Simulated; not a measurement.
# Sn4Pd4Eu4, PBE: a self-consistent calculation at fixed positions

Program: an electronic-structure code (development build), plane waves with its own PAW datasets. The cell is a known structure type with other elements put in, then strained and with its atoms displaced. It was generated, and needn't be a real material.

## Input

Lengths are in Å, energies in eV and positions fractional. Keys for the starting density, mixing and convergence are left out.

```yaml
crystal:
  lattice:
    - [7.731628, 0.00546, -0.035531]
    - [0.003407, 4.872422, 0.000313]
    - [-0.037618, 0.000531, 8.188969]
  atoms:
    - { symbol: Sn, position: [0.307931, 0.264251, 0.428851] }
    - { symbol: Sn, position: [0.178447, 0.760742, 0.901517] }
    - { symbol: Sn, position: [0.767727, 0.262995, 0.098249] }
    - { symbol: Sn, position: [0.687828, 0.742819, 0.593388] }
    - { symbol: Pd, position: [0.20512, 0.220427, 0.079748] }
    - { symbol: Pd, position: [0.311464, 0.73437, 0.597964] }
    - { symbol: Pd, position: [0.683172, 0.252133, 0.41937] }
    - { symbol: Pd, position: [0.822884, 0.789233, 0.897543] }
    - { symbol: Eu, position: [6.7e-05, 0.269578, 0.714825] }
    - { symbol: Eu, position: [0.505877, 0.752752, 0.22954] }
    - { symbol: Eu, position: [0.515697, 0.22124, 0.815661] }
    - { symbol: Eu, position: [0.008625, 0.762354, 0.314221] }
kpoints:
  mp_grid: { grid: [3, 4, 3], shift: [0.5, 0.0, 0.5] }
magnetization:
  spin_polarized: false
scf:
  occupations: { method: fermi_dirac, width: 0.0619 }
  lower_state_search: "off"
hamiltonian:
  pseudopotentials: { kind: paw }
  xc: pbe
basis:
  ecutwfc: 420
```

## Result

- Free energy: -87035.5996 eV per cell, -7252.9666 eV per atom (its zero depends on the PAW datasets)
- Energy extrapolated to zero smearing: -87034.9890 eV per cell
- Valence electrons: 196
- k-points at the start of the run: 19
- Spin: not polarised

Electrons near each atom are the smooth valence density's integral over a sphere (radii in Å: Sn 1.40, Pd 1.40, Eu 1.40). The spheres may overlap, only waves up to 11 Å⁻¹ are summed, and the values aren't ionic charges.

| Atom | Electrons |
|---|---|
| Sn 1 | 12.29 |
| Sn 2 | 12.32 |
| Sn 3 | 12.28 |
| Sn 4 | 12.32 |
| Pd 5 | 17.15 |
| Pd 6 | 17.26 |
| Pd 7 | 17.24 |
| Pd 8 | 17.24 |
| Eu 9 | 14.69 |
| Eu 10 | 14.68 |
| Eu 11 | 14.69 |
| Eu 12 | 14.64 |

Long-wave Fourier components of the smooth valence density, as the integral over the cell of the density times exp(-iG·r), in electrons:

| h k l | d, Å | Re | Im |
|---|---|---|---|
| 0 0 1 | 8.189 | -2.83 | 4.87 |
| 1 0 0 | 7.731 | -3.46 | 1.01 |
| 1 0 -1 | 5.648 | 16.5 | -5.23 |
| 1 0 1 | 5.596 | 17.1 | 5.28 |
| 0 1 0 | 4.872 | 5.18 | -0.02 |
| 0 1 1 | 4.188 | 2.13 | -4.49 |
| 0 1 -1 | 4.187 | 14.7 | -5.71 |
| 1 1 0 | 4.125 | 2.64 | 6.36 |
| 1 -1 0 | 4.120 | -1.39 | -4.66 |
| 0 0 2 | 4.094 | 1.71 | 8.27 |
| 2 0 0 | 3.866 | -23.1 | -7.47 |
| 1 1 -1 | 3.691 | -8.10 | 5.54 |
| 1 -1 -1 | 3.688 | 15.4 | -3.80 |
| 1 1 1 | 3.677 | -13.6 | -1.01 |

This state isn't known to be the ground state. Spin polarisation was switched off, and a magnetic state may lie much lower.
